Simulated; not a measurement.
# ScGe, a composed functional: a self-consistent calculation at fixed positions

Program: an electronic-structure code (development build), plane waves with its own PAW datasets. The cell is a slab in vacuum. It was generated, and needn't be a real material.

## Input

Lengths are in Å, energies in eV and positions fractional. Keys for the starting density, mixing and convergence are left out.

```yaml
crystal:
  lattice:
    - [3.415177, 0.0, 0.0]
    - [-0.136582, -3.121223, 0.0]
    - [0.0, 0.0, 18.28586141]
  atoms:
    - { symbol: Sc, position: [0.522139, 0.495628, 0.53515999] }
    - { symbol: Ge, position: [0.096199, 0.046346, 0.46484001] }
kpoints:
  mp_grid: { grid: [5, 6, 1], shift: [0.5, 0.0, 0.0] }
magnetization:
  spin_polarized: false
scf:
  occupations: { method: fermi_dirac }
  lower_state_search: "off"
hamiltonian:
  pseudopotentials: { kind: paw }
  xc: { exchange: pbe, correlation: pbe }
efield:
  axis: 3
  dipole_correction: true
  amplitude: 0.133
basis:
  ecutwfc: 420
```

## Result

- Free energy: -6429.7313 eV per cell, -3214.8656 eV per atom (its zero depends on the PAW datasets)
- Energy extrapolated to zero smearing: -6429.6899 eV per cell
- Valence electrons: 25
- k-points at the start of the run: 16
- Spin: not polarised

Electrons near each atom are the smooth valence density's integral over a sphere (radii in Å: Sc 1.40, Ge 1.40). The spheres may overlap, only waves up to 11 Å⁻¹ are summed, and the values aren't ionic charges.

| Atom | Electrons |
|---|---|
| Sc 1 | 9.72 |
| Ge 2 | 12.98 |

Long-wave Fourier components of the smooth valence density, as its integral over the cell times exp(-iG·r), in electrons:

| h k l | d, Å | Re | Im |
|---|---|---|---|
| 0 0 1 | 18.286 | -24.0 | -0.70 |
| 0 0 2 | 9.143 | 21.3 | 1.40 |
| 0 0 3 | 6.095 | -17.3 | -2.05 |
| 0 0 4 | 4.572 | 12.9 | 2.57 |
| 0 0 5 | 3.657 | -8.37 | -2.90 |
| 1 0 0 | 3.412 | 1.68 | -4.97 |
| 1 0 1 | 3.354 | -3.10 | 1.57 |
| 1 0 -1 | 3.354 | -0.17 | 8.06 |
| 1 0 2 | 3.197 | 4.29 | 1.81 |
| 1 0 -2 | 3.197 | -1.30 | -10.5 |
| 0 1 0 | 3.121 | 3.06 | -3.04 |
| 0 1 1 | 3.077 | -3.56 | -0.44 |
| 0 1 -1 | 3.077 | -2.40 | 6.33 |
| 0 0 6 | 3.048 | 4.16 | 3.06 |

This state isn't known to be the ground state.
